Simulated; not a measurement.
# Ga4YTi2, PBE: a self-consistent calculation at fixed positions

Program: an electronic-structure code (development build), plane waves with its own PAW datasets. The cell is a crystal's, with a point defect. It was generated, and needn't be a real material.

## Input

Lengths are in Å, energies in eV and positions fractional. Keys for the starting density, mixing and convergence are left out.

```yaml
crystal:
  lattice:
    - [-3.448158, 3.375848, 2.82542]
    - [3.332004, -3.508561, 2.845688]
    - [3.497516, 3.55792, -2.987852]
  atoms:
    - { symbol: Ga, position: [0.001073, 0.998151, 0.989161] }
    - { symbol: Ga, position: [0.292279, 0.285359, 0.603647] }
    - { symbol: Ga, position: [0.30609, 0.709223, 0.999032] }
    - { symbol: "Y", position: [0.699189, 0.710617, 0.412444] }
    - { symbol: Ga, position: [0.680051, 0.290981, 0.000762] }
    - { symbol: Ti, position: [0.769745, 0.259804, 0.513329] }
    - { symbol: Ti, position: [0.246722, 0.736501, 0.507015] }
kpoints:
  mp_grid: { grid: [4, 4, 4], shift: [0.5, 0.5, 0.5] }
magnetization:
  spin_polarized: false
scf:
  occupations: { method: fermi_dirac }
  lower_state_search: "off"
hamiltonian:
  pseudopotentials: { kind: paw }
  xc: pbe
basis:
  ecutwfc: 420
```

## Result

- Free energy: -23979.9338 eV per cell, -3425.7048 eV per atom (its zero depends on the PAW datasets)
- Energy extrapolated to zero smearing: -23979.8247 eV per cell
- Valence electrons: 87
- k-points at the start of the run: 32
- Spin: not polarised

Electrons near each atom are the smooth valence density's integral over a sphere (radii in Å: Ga 1.40, Y 1.40, Ti 1.40). The spheres may overlap, only waves up to 11 Å⁻¹ are summed, and the values aren't ionic charges.

| Atom | Electrons |
|---|---|
| Ga 1 | 11.73 |
| Ga 2 | 12.10 |
| Ga 3 | 12.04 |
| Y 4 | 9.22 |
| Ga 5 | 12.04 |
| Ti 6 | 10.91 |
| Ti 7 | 10.88 |

Long-wave Fourier components of the smooth valence density, as its integral over the cell times exp(-iG·r), in electrons:

| h k l | d, Å | Re | Im |
|---|---|---|---|
| 0 0 1 | 4.894 | -1.85 | 4.57 |
| 1 -1 0 | 4.831 | -6.84 | 0.34 |
| 0 1 -1 | 4.488 | -0.37 | 2.06 |
| 1 0 -1 | 4.448 | -4.49 | 1.46 |
| 1 0 0 | 4.288 | -1.33 | -3.78 |
| 0 1 0 | 4.273 | -0.25 | -3.12 |
| 1 -1 1 | 3.464 | -2.31 | 0.43 |
| 1 -1 -1 | 3.412 | -3.03 | -4.27 |
| 1 1 -1 | 2.831 | 26.1 | 1.37 |
| 0 1 -2 | 2.794 | 15.3 | -2.12 |
| 1 0 -2 | 2.771 | 13.1 | -2.53 |
| 1 -2 1 | 2.727 | 15.8 | -2.33 |
| 2 -1 -1 | 2.700 | 20.5 | 4.03 |
| 2 -1 0 | 2.675 | 18.0 | -2.75 |

This state isn't known to be the ground state.
